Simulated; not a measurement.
# MnCd11S12, PBE: a self-consistent calculation at fixed positions

Program: an electronic-structure code (development build), plane waves with its own PAW datasets. The cell is a crystal's, with a point defect. It was generated, and needn't be a real material.

## Input

Lengths are in Å, energies in eV and positions fractional. Keys for the starting density, mixing and convergence are left out.

```yaml
crystal:
  lattice:
    - [0.0, 5.76815545, 5.76815545]
    - [5.76815545, 0.0, 5.76815545]
    - [8.65223318, 8.65223318, 0.0]
  atoms:
    - { symbol: Mn, position: [0.0, 0.0, 0.0], spin: 3.0 }
    - { symbol: Cd, position: [0.0, 0.0, 0.333333333] }
    - { symbol: Cd, position: [0.0, 0.0, 0.666666667] }
    - { symbol: Cd, position: [0.0, 0.5, 0.0] }
    - { symbol: Cd, position: [0.0, 0.5, 0.333333333] }
    - { symbol: Cd, position: [0.0, 0.5, 0.666666667] }
    - { symbol: Cd, position: [0.5, 0.0, 0.0] }
    - { symbol: Cd, position: [0.5, 0.0, 0.333333333] }
    - { symbol: Cd, position: [0.5, 0.0, 0.666666667] }
    - { symbol: Cd, position: [0.5, 0.5, 0.0] }
    - { symbol: Cd, position: [0.5, 0.5, 0.333333333] }
    - { symbol: Cd, position: [0.5, 0.5, 0.666666667] }
    - { symbol: S, position: [0.130776096, 0.130776096, 0.087184064] }
    - { symbol: S, position: [0.125, 0.125, 0.416666667] }
    - { symbol: S, position: [0.130776096, 0.130776096, 0.738447808] }
    - { symbol: S, position: [0.130776096, 0.607671712, 0.087184064] }
    - { symbol: S, position: [0.125, 0.625, 0.416666667] }
    - { symbol: S, position: [0.125, 0.625, 0.75] }
    - { symbol: S, position: [0.607671712, 0.130776096, 0.087184064] }
    - { symbol: S, position: [0.625, 0.125, 0.416666667] }
    - { symbol: S, position: [0.625, 0.125, 0.75] }
    - { symbol: S, position: [0.625, 0.625, 0.083333333] }
    - { symbol: S, position: [0.625, 0.625, 0.416666667] }
    - { symbol: S, position: [0.625, 0.625, 0.75] }
kpoints:
  mp_grid: { grid: [3, 3, 2], shift: [0.5, 0.5, 0.0] }
magnetization:
  spin_polarized: true
scf:
  occupations: { method: fermi_dirac, width: 0.0186 }
hamiltonian:
  pseudopotentials: { kind: paw }
  xc: pbe
basis:
  ecutwfc: 420
total_charge: 2
```

## Result

- Free energy: -105550.8037 eV per cell, -4397.9502 eV per atom (its zero depends on the PAW datasets)
- Energy extrapolated to zero smearing: -105550.7982 eV per cell
- Valence electrons: 305
- k-points at the start of the run: 8
- Spin: collinear

Electrons near each atom are the smooth valence density's integral over a sphere (radii in Å: Mn 1.40, Cd 1.40, S 1.32). The spheres may overlap, only waves up to 11 Å⁻¹ are summed, and the values aren't ionic charges. The spin moments are the program's own, from other spheres that don't overlap.

| Atom | Electrons | Spin moment, μB |
|---|---|---|
| Mn 1 | 13.70 | 4.22 |
| Cd 2 | 18.81 | -0.01 |
| Cd 3 | 18.81 | -0.01 |
| Cd 4 | 18.82 | -0.01 |
| Cd 5 | 18.81 | -0.01 |
| Cd 6 | 18.81 | -0.01 |
| Cd 7 | 18.82 | -0.01 |
| Cd 8 | 18.81 | -0.01 |
| Cd 9 | 18.81 | -0.01 |
| Cd 10 | 18.83 | -0.01 |
| Cd 11 | 18.79 | 0.00 |
| Cd 12 | 18.79 | 0.00 |
| S 13 | 5.36 | -0.06 |
| S 14 | 5.36 | -0.06 |
| S 15 | 5.36 | -0.05 |
| S 16 | 5.36 | -0.06 |
| S 17 | 5.36 | -0.04 |
| S 18 | 5.36 | -0.03 |
| S 19 | 5.36 | -0.06 |
| S 20 | 5.36 | -0.04 |
| S 21 | 5.36 | -0.03 |
| S 22 | 5.37 | -0.03 |
| S 23 | 5.36 | -0.02 |
| S 24 | 5.36 | -0.02 |

Long-wave Fourier components of the smooth valence density, as its integral over the cell times exp(-iG·r), in electrons:

| h k l | d, Å | Re | Im |
|---|---|---|---|
| 0 0 1 | 9.991 | -5.45 | -0.36 |
| 1 1 1 | 7.064 | -5.51 | 0.50 |
| 1 0 1 | 6.660 | -5.74 | -0.14 |
| 0 1 1 | 6.660 | -5.74 | -0.14 |
| 1 0 0 | 6.660 | -5.38 | -0.78 |
| 0 1 0 | 6.660 | -5.38 | -0.78 |
| 1 1 2 | 5.768 | -5.19 | 0.69 |
| 1 1 0 | 5.768 | -5.84 | 0.00 |
| 0 0 2 | 4.995 | -4.81 | -0.93 |
| 0 1 2 | 4.846 | -5.50 | -0.07 |
| 1 0 2 | 4.846 | -5.50 | -0.07 |
| 1 0 -1 | 4.846 | -4.69 | -0.31 |
| 0 1 -1 | 4.846 | -4.69 | -0.31 |
| 1 1 3 | 4.079 | -3.84 | 0.00 |

This state isn't known to be the ground state.
